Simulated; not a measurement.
# SmNaCs2Br6, PBE: a self-consistent calculation at fixed positions

Program: an electronic-structure code (development build), plane waves with its own PAW datasets. The cell is a known structure type with other elements put in, at an estimated volume. It was generated, and needn't be a real material.

## Input

Lengths are in Å, energies in eV and positions fractional. Keys for the starting density, mixing and convergence are left out.

```yaml
crystal:
  lattice:
    - [0.0, 5.79449942, 5.79449942]
    - [5.79449942, 0.0, 5.79449942]
    - [5.79449942, 5.79449942, 0.0]
  atoms:
    - { symbol: Sm, position: [0.0, 0.0, 0.0], spin: 5.0 }
    - { symbol: Na, position: [0.5, 0.5, 0.5] }
    - { symbol: Cs, position: [0.25, 0.25, 0.25] }
    - { symbol: Cs, position: [0.75, 0.75, 0.75] }
    - { symbol: Br, position: [0.748511545, 0.251488455, 0.251488455] }
    - { symbol: Br, position: [0.251488455, 0.748511545, 0.748511545] }
    - { symbol: Br, position: [0.251488455, 0.748511545, 0.251488455] }
    - { symbol: Br, position: [0.748511545, 0.251488455, 0.748511545] }
    - { symbol: Br, position: [0.251488455, 0.251488455, 0.748511545] }
    - { symbol: Br, position: [0.748511545, 0.748511545, 0.251488455] }
kpoints:
  mp_grid: { grid: [3, 3, 3], shift: [0.0, 0.0, 0.0] }
magnetization:
  spin_polarized: true
scf:
  occupations: { method: fermi_dirac, width: 0.0196 }
hamiltonian:
  pseudopotentials: { kind: paw }
  xc: pbe
basis:
  ecutwfc: 420
```

## Result

- Free energy: -37789.2432 eV per cell, -3778.9243 eV per atom (its zero depends on the PAW datasets)
- Energy extrapolated to zero smearing: -37789.2431 eV per cell
- Valence electrons: 85
- k-points at the start of the run: 14 (the crystal's symmetry wasn't imposed)
- Spin: collinear
- Total spin moment of the cell: about 5.0 μB

Electrons near each atom are the smooth valence density's integral over a sphere (radii in Å: Sm 1.40, Na 1.40, Cs 1.40, Br 1.40). The spheres may overlap, only waves up to 11 Å⁻¹ are summed, and the values aren't ionic charges. The spin moments are the program's own, from other spheres that don't overlap.

| Atom | Electrons | Spin moment, μB |
|---|---|---|
| Sm 1 | 13.56 | 5.23 |
| Na 2 | 8.27 | 0.00 |
| Cs 3 | 6.67 | 0.00 |
| Cs 4 | 6.67 | 0.00 |
| Br 5 | 6.09 | -0.05 |
| Br 6 | 6.09 | -0.05 |
| Br 7 | 6.09 | -0.05 |
| Br 8 | 6.09 | -0.05 |
| Br 9 | 6.09 | -0.04 |
| Br 10 | 6.09 | -0.04 |

Long-wave Fourier components of the smooth valence density, as its integral over the cell times exp(-iG·r), in electrons:

| h k l | d, Å | Re | Im |
|---|---|---|---|
| 1 1 1 | 6.691 | 5.05 | 0.00 |
| 0 0 1 | 6.691 | 5.05 | 0.00 |
| 0 1 0 | 6.691 | 5.05 | 0.00 |
| 1 0 0 | 6.691 | 5.05 | 0.00 |
| 0 1 1 | 5.795 | 19.4 | 0.00 |
| 1 0 1 | 5.795 | 19.4 | 0.00 |
| 1 1 0 | 5.795 | 19.4 | 0.00 |
| 1 2 1 | 4.097 | 18.9 | 0.00 |
| 2 1 1 | 4.097 | 18.9 | 0.00 |
| 0 1 -1 | 4.097 | 18.9 | 0.00 |
| 1 0 -1 | 4.097 | 18.9 | 0.00 |
| 1 1 2 | 4.097 | 18.9 | 0.00 |
| 1 -1 0 | 4.097 | 18.9 | 0.00 |
| 0 1 2 | 3.494 | 2.87 | 0.00 |

This state isn't known to be the ground state. An open f shell has many self-consistent states, and a run often ends in a higher one.
